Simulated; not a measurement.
# F8Ba2Cu2, r2SCAN: a self-consistent calculation at fixed positions

Program: an electronic-structure code (development build), plane waves with its own PAW datasets. The cell is a slab in vacuum. It was generated, and needn't be a real material.

## Input

Lengths are in Å, energies in eV and positions fractional. Keys for the starting density, mixing and convergence are left out.

```yaml
crystal:
  lattice:
    - [7.481671, 0.0, 0.0]
    - [0.198226, 5.509429, 0.0]
    - [0.0, 0.0, 20.55300145]
  atoms:
    - { symbol: F, position: [0.252385, 0.933504, 0.54396884] }
    - { symbol: F, position: [0.006995, 0.450745, 0.57205035] }
    - { symbol: F, position: [0.074235, 0.643097, 0.45682717] }
    - { symbol: F, position: [0.997182, 0.131639, 0.46036801] }
    - { symbol: F, position: [0.409156, 0.745657, 0.4135649] }
    - { symbol: F, position: [0.685593, 0.232364, 0.49496012] }
    - { symbol: F, position: [0.372883, 0.246221, 0.41469117] }
    - { symbol: F, position: [0.72258, 0.72686, 0.48887719] }
    - { symbol: Ba, position: [0.870429, 0.968543, 0.5864351] }
    - { symbol: Ba, position: [0.377448, 0.472187, 0.5356741] }
    - { symbol: Cu, position: [0.190157, 0.968114, 0.43685888], spin: 1.0 }
    - { symbol: Cu, position: [0.860837, 0.475484, 0.47869471], spin: -1.0 }
kpoints:
  mp_grid: { grid: [3, 3, 1], shift: [0.0, 0.5, 0.0] }
magnetization:
  spin_polarized: true
scf:
  occupations: { method: fermi_dirac }
hamiltonian:
  pseudopotentials: { kind: paw }
  xc: r2scan
efield:
  axis: 3
  dipole_correction: true
basis:
  ecutwfc: 500
```

## Result

- Free energy: -31674.7746 eV per cell, -2639.5646 eV per atom (its zero depends on the PAW datasets)
- Energy extrapolated to zero smearing: -31674.7254 eV per cell
- Valence electrons: 114
- k-points at the start of the run: 5
- Spin: collinear
- Total spin moment of the cell: about 0.4 μB

Electrons near each atom are the smooth valence density's integral over a sphere (radii in Å: F 0.96, Ba 1.40, Cu 1.40). The spheres may overlap, only waves up to 11 Å⁻¹ are summed, and the values aren't ionic charges. The spin moments are the program's own, from other spheres that don't overlap.

| Atom | Electrons | Spin moment, μB |
|---|---|---|
| F 1 | 6.69 | 0.01 |
| F 2 | 6.69 | 0.00 |
| F 3 | 6.72 | -0.03 |
| F 4 | 6.78 | 0.02 |
| F 5 | 6.61 | 0.17 |
| F 6 | 6.70 | -0.06 |
| F 7 | 6.60 | 0.18 |
| F 8 | 6.78 | -0.08 |
| Ba 9 | 7.25 | 0.00 |
| Ba 10 | 7.27 | 0.00 |
| Cu 11 | 18.72 | 0.69 |
| Cu 12 | 19.19 | -0.71 |

Long-wave Fourier components of the smooth valence density, as the integral over the cell of the density times exp(-iG·r), in electrons:

| h k l | d, Å | Re | Im |
|---|---|---|---|
| 0 0 1 | 20.553 | -106 | -9.53 |
| 0 0 2 | 10.277 | 85.2 | 18.1 |
| 1 0 0 | 7.477 | 22.9 | -8.55 |
| 1 0 1 | 7.026 | -30.6 | 9.28 |
| 1 0 -1 | 7.026 | -13.2 | 3.49 |
| 0 0 3 | 6.851 | -57.0 | -24.4 |
| 1 0 2 | 6.046 | 33.5 | -3.62 |
| 1 0 -2 | 6.046 | 5.15 | 3.10 |
| 0 1 0 | 5.509 | -0.40 | 1.85 |
| 0 1 1 | 5.322 | 3.01 | -4.88 |
| 0 1 -1 | 5.322 | 0.65 | 1.92 |
| 0 0 4 | 5.138 | 28.3 | 27.4 |
| 1 0 3 | 5.051 | -29.8 | -8.57 |
| 1 0 -3 | 5.051 | -0.87 | -8.71 |

This state isn't known to be the ground state.
